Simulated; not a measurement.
# B2Er, PBE: a self-consistent calculation at fixed positions

Program: an electronic-structure code (development build), plane waves with its own PAW datasets. The cell is a known structure type with other elements put in, then strained and with its atoms displaced. It was generated, and needn't be a real material.

## Input

Lengths are in Å, energies in eV and positions fractional. Keys for the starting density, mixing and convergence are left out.

```yaml
crystal:
  lattice:
    - [1.665599, 2.928832, 0.029003]
    - [-1.678396, 2.93622, -0.031185]
    - [0.064778, -0.001355, 3.655301]
  atoms:
    - { symbol: B, position: [0.337304, 0.340255, 0.510621] }
    - { symbol: B, position: [0.659589, 0.661851, 0.478004] }
    - { symbol: Er, position: [0.995602, 0.98338, 0.020621] }
kpoints:
  mp_grid: { grid: [6, 6, 5], shift: [0.5, 0.5, 0.5] }
magnetization:
  spin_polarized: false
scf:
  occupations: { method: fermi_dirac }
  lower_state_search: "off"
hamiltonian:
  pseudopotentials: { kind: paw }
  xc: pbe
basis:
  ecutwfc: 420
```

## Result

- Free energy: -12398.9227 eV per cell, -4132.9742 eV per atom (its zero depends on the PAW datasets)
- Energy extrapolated to zero smearing: -12398.6707 eV per cell
- Valence electrons: 28
- k-points at the start of the run: 90
- Spin: not polarised

Electrons near each atom are the smooth valence density's integral over a sphere (radii in Å: B 1.15, Er 1.40). The spheres may overlap, only waves up to 11 Å⁻¹ are summed, and the values aren't ionic charges.

| Atom | Electrons |
|---|---|
| B 1 | 2.88 |
| B 2 | 2.89 |
| Er 3 | 20.24 |

Long-wave Fourier components of the smooth valence density, as its integral over the cell times exp(-iG·r), in electrons:

| h k l | d, Å | Re | Im |
|---|---|---|---|
| 0 0 1 | 3.654 | 12.6 | -2.27 |
| 1 1 0 | 2.933 | 13.0 | 1.89 |
| 0 1 0 | 2.909 | 12.7 | 1.50 |
| 1 0 0 | 2.898 | 12.8 | 0.38 |
| 0 1 -1 | 2.312 | 12.2 | 2.70 |
| 1 0 1 | 2.305 | 12.7 | -1.14 |
| 1 1 -1 | 2.288 | 12.1 | 2.98 |
| 1 1 1 | 2.286 | 12.2 | 0.06 |
| 0 1 1 | 2.242 | 12.4 | -0.26 |
| 1 0 -1 | 2.237 | 11.9 | 1.76 |
| 0 0 2 | 1.827 | 9.27 | -2.26 |
| 1 2 0 | 1.691 | 8.18 | 1.90 |
| 2 1 0 | 1.684 | 8.25 | 1.28 |
| 1 -1 0 | 1.671 | 8.24 | -0.61 |

This state isn't known to be the ground state.
